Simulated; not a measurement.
# Hg4Mo4, PBEsol with spin-orbit coupling: a self-consistent calculation at fixed positions

Program: an electronic-structure code (development build), plane waves with its own PAW datasets. The cell is a known structure type with other elements put in, at an estimated volume. It was generated, and needn't be a real material.

## Input

Lengths are in Å, energies in eV and positions fractional. Keys for the starting density, mixing and convergence are left out.

```yaml
crystal:
  lattice:
    - [4.278782, 0.0, 0.0]
    - [0.0, 4.278782, 0.0]
    - [0.0, 0.0, 10.210312]
  atoms:
    - { symbol: Hg, position: [0.0, 0.0, 0.116] }
    - { symbol: Hg, position: [0.5, 0.5, 0.616] }
    - { symbol: Hg, position: [0.5, 0.5, 0.384] }
    - { symbol: Hg, position: [0.0, 0.0, 0.884] }
    - { symbol: Mo, position: [0.0, 0.0, 0.347], spin: 2, spin_axis: [0.0, 0.0, 1.0] }
    - { symbol: Mo, position: [0.5, 0.5, 0.847], spin: -2, spin_axis: [0.0, 0.0, 1.0] }
    - { symbol: Mo, position: [0.5, 0.5, 0.153], spin: 2, spin_axis: [0.0, 0.0, 1.0] }
    - { symbol: Mo, position: [0.0, 0.0, 0.653], spin: -2, spin_axis: [0.0, 0.0, 1.0] }
kpoints:
  mp_grid: { grid: [4, 4, 2], shift: [0.5, 0.5, 0.0] }
magnetization:
  noncollinear: true
  spin_orbit: true
scf:
  occupations: { method: gaussian, width: 0.0166 }
hamiltonian:
  pseudopotentials: { kind: paw_fr }
  xc: pbesol
basis:
  ecutwfc: 420
```

## Result

- Free energy: -74408.2805 eV per cell, -9301.0351 eV per atom (its zero depends on the PAW datasets)
- Energy extrapolated to zero smearing: -74408.2791 eV per cell
- Valence electrons: 136
- k-points at the start of the run: 6
- Spin: spinor wavefunctions
- Total spin moment of the cell: about (0.0, 0.0, 0.0) μB

Electrons near each atom are the smooth valence density's integral over a sphere (radii in Å: Hg 1.40, Mo 1.40). The spheres may overlap, only waves up to 11 Å⁻¹ are summed, and the values aren't ionic charges. The spin moments are the program's own, under a smooth weight round each atom that overlaps its neighbours', so an atom can show some of a neighbour's spin and they needn't add up to the total.

| Atom | Electrons | Spin moment (x, y, z), μB |
|---|---|---|
| Hg 1 | 19.01 | 0.00, 0.00, 0.04 |
| Hg 2 | 19.01 | 0.00, 0.00, -0.04 |
| Hg 3 | 19.01 | 0.00, 0.00, 0.04 |
| Hg 4 | 19.01 | 0.00, 0.00, -0.04 |
| Mo 5 | 12.36 | 0.00, 0.00, 0.97 |
| Mo 6 | 12.36 | 0.00, 0.00, -0.97 |
| Mo 7 | 12.36 | 0.00, 0.00, 0.97 |
| Mo 8 | 12.36 | 0.00, 0.00, -0.97 |

Long-wave Fourier components of the smooth valence density, as its integral over the cell times exp(-iG·r), in electrons:

| h k l | d, Å | Re | Im |
|---|---|---|---|
| 0 0 2 | 5.105 | -7.91 | 0.00 |
| 0 1 1 | 3.946 | 22.7 | 0.00 |
| 0 1 -1 | 3.946 | 22.7 | 0.00 |
| 1 0 1 | 3.946 | 22.7 | 0.00 |
| 1 0 -1 | 3.946 | 22.7 | 0.00 |
| 1 1 0 | 3.026 | 80.8 | 0.00 |
| 1 -1 0 | 3.026 | 80.8 | 0.00 |
| 1 1 2 | 2.603 | -4.18 | 0.00 |
| 1 1 -2 | 2.603 | -4.18 | 0.00 |
| 1 -1 2 | 2.603 | -4.18 | 0.00 |
| 1 -1 -2 | 2.603 | -4.18 | 0.00 |
| 0 0 4 | 2.553 | -60.3 | 0.00 |
| 0 2 0 | 2.139 | 54.2 | 0.00 |
| 2 0 0 | 2.139 | 54.2 | 0.00 |

A later search on this cell and these settings reached a lower state, so the state above isn't the ground state.
